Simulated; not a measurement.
# ErSe, r2SCAN: a self-consistent calculation at fixed positions

Program: an electronic-structure code (development build), plane waves with its own PAW datasets. The cell is a known structure type with other elements put in, at an estimated volume. It was generated, and needn't be a real material.

## Input

Lengths are in Å, energies in eV and positions fractional. Keys for the starting density, mixing and convergence are left out.

```yaml
crystal:
  lattice:
    - [0.0, 2.797494, 2.797494]
    - [2.797494, 0.0, 2.797494]
    - [2.797494, 2.797494, 0.0]
  atoms:
    - { symbol: Er, position: [0.5, 0.5, 0.5] }
    - { symbol: Se, position: [0.0, 0.0, 0.0] }
kpoints:
  mp_grid: { grid: [6, 6, 6], shift: [0.0, 0.0, 0.0] }
magnetization:
  spin_polarized: false
scf:
  occupations: { method: fermi_dirac, width: 0.0942 }
  lower_state_search: standard
hamiltonian:
  pseudopotentials: { kind: paw }
  xc: r2scan
basis:
  ecutwfc: 500
```

## Result

- Free energy: -17579.2048 eV per cell, -8789.6024 eV per atom (its zero depends on the PAW datasets)
- Energy extrapolated to zero smearing: -17579.0387 eV per cell
- Valence electrons: 38
- k-points at the start of the run: 112 (the crystal's symmetry wasn't imposed)
- Spin: not polarised

Electrons near each atom are the smooth valence density's integral over a sphere (radii in Å: Er 1.40, Se 1.40). The spheres may overlap, only waves up to 11 Å⁻¹ are summed, and the values aren't ionic charges.

| Atom | Electrons |
|---|---|
| Er 1 | 20.11 |
| Se 2 | 15.32 |

Long-wave Fourier components of the smooth valence density, as its integral over the cell times exp(-iG·r), in electrons:

| h k l | d, Å | Re | Im |
|---|---|---|---|
| 0 0 1 | 3.230 | -3.78 | 0.00 |
| 0 1 0 | 3.230 | -3.78 | 0.00 |
| 1 0 0 | 3.230 | -3.78 | 0.00 |
| 1 1 1 | 3.230 | -3.78 | 0.00 |
| 0 1 1 | 2.797 | 24.4 | 0.00 |
| 1 0 1 | 2.797 | 24.4 | 0.00 |
| 1 1 0 | 2.797 | 24.4 | 0.00 |
| 0 1 -1 | 1.978 | 17.8 | 0.00 |
| 1 0 -1 | 1.978 | 17.8 | 0.00 |
| 1 1 2 | 1.978 | 17.8 | 0.00 |
| 1 2 1 | 1.978 | 17.8 | 0.00 |
| 1 -1 0 | 1.978 | 17.8 | 0.00 |
| 2 1 1 | 1.978 | 17.8 | 0.00 |
| 0 1 2 | 1.687 | -1.80 | 0.00 |

This state isn't known to be the ground state.
